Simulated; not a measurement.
# HoGa3SnMn3N, a composed functional: a self-consistent calculation at fixed positions

Program: an electronic-structure code (development build), plane waves with its own PAW datasets. The cell is a stack of two films. It was generated, and needn't be a real material.

## Input

Lengths are in Å, energies in eV and positions fractional. Keys for the starting density, mixing and convergence are left out.

```yaml
crystal:
  lattice:
    - [4.089513, -0.000464, -0.003006]
    - [-0.000464, 4.154436, 0.012356]
    - [-0.006624, 0.027228, 9.056675]
  atoms:
    - { symbol: Ho, position: [0.718037, 0.569781, 0.366406] }
    - { symbol: Ga, position: [0.236228, 0.568028, 0.116978] }
    - { symbol: Ga, position: [0.197158, 0.089123, 0.354348] }
    - { symbol: Ga, position: [0.710619, 0.07839, 0.116665] }
    - { symbol: Sn, position: [0.3911, 0.214358, 0.636266] }
    - { symbol: Mn, position: [0.883605, 0.68848, 0.643335] }
    - { symbol: Mn, position: [0.389687, 0.703294, 0.862982] }
    - { symbol: Mn, position: [0.89682, 0.202708, 0.857338] }
    - { symbol: "N", position: [0.88211, 0.698321, 0.860193] }
kpoints:
  mp_grid: { grid: [5, 4, 2], shift: [0.0, 0.0, 0.0] }
magnetization:
  spin_polarized: false
scf:
  occupations: { method: fermi_dirac }
  lower_state_search: "off"
hamiltonian:
  pseudopotentials: { kind: paw }
  xc: { exchange: rpbe, correlation: pbe }
basis:
  ecutwfc: 420
```

## Result

- Free energy: -40821.4017 eV per cell, -4535.7113 eV per atom (its zero depends on the PAW datasets)
- Energy extrapolated to zero smearing: -40820.9318 eV per cell
- Valence electrons: 124
- k-points at the start of the run: 22
- Spin: not polarised

Electrons near each atom are the smooth valence density's integral over a sphere (radii in Å: Ho 1.40, Ga 1.40, Sn 1.40, Mn 1.40, N 1.02). The spheres may overlap, only waves up to 11 Å⁻¹ are summed, and the values aren't ionic charges.

| Atom | Electrons |
|---|---|
| Ho 1 | 19.15 |
| Ga 2 | 11.96 |
| Ga 3 | 12.07 |
| Ga 4 | 11.93 |
| Sn 5 | 12.30 |
| Mn 6 | 14.55 |
| Mn 7 | 14.61 |
| Mn 8 | 14.56 |
| N 9 | 4.85 |

Long-wave Fourier components of the smooth valence density, as its integral over the cell times exp(-iG·r), in electrons:

| h k l | d, Å | Re | Im |
|---|---|---|---|
| 0 0 1 | 9.056 | 1.51 | 5.68 |
| 0 0 2 | 4.528 | -12.2 | 11.7 |
| 0 1 0 | 4.154 | -9.74 | 5.82 |
| 1 0 0 | 4.090 | 2.96 | 9.65 |
| 0 1 1 | 3.785 | 0.79 | 1.71 |
| 0 1 -1 | 3.768 | 8.13 | -0.69 |
| 1 0 -1 | 3.729 | -0.09 | -8.73 |
| 1 0 1 | 3.725 | 0.24 | 0.37 |
| 0 1 2 | 3.070 | -3.41 | -4.03 |
| 0 1 -2 | 3.052 | 3.32 | 3.10 |
| 1 0 -2 | 3.037 | 2.64 | -3.82 |
| 1 0 2 | 3.033 | -7.92 | 2.03 |
| 0 0 3 | 3.019 | 4.09 | -5.47 |
| 1 -1 0 | 2.915 | 5.27 | -2.59 |

This state isn't known to be the ground state.
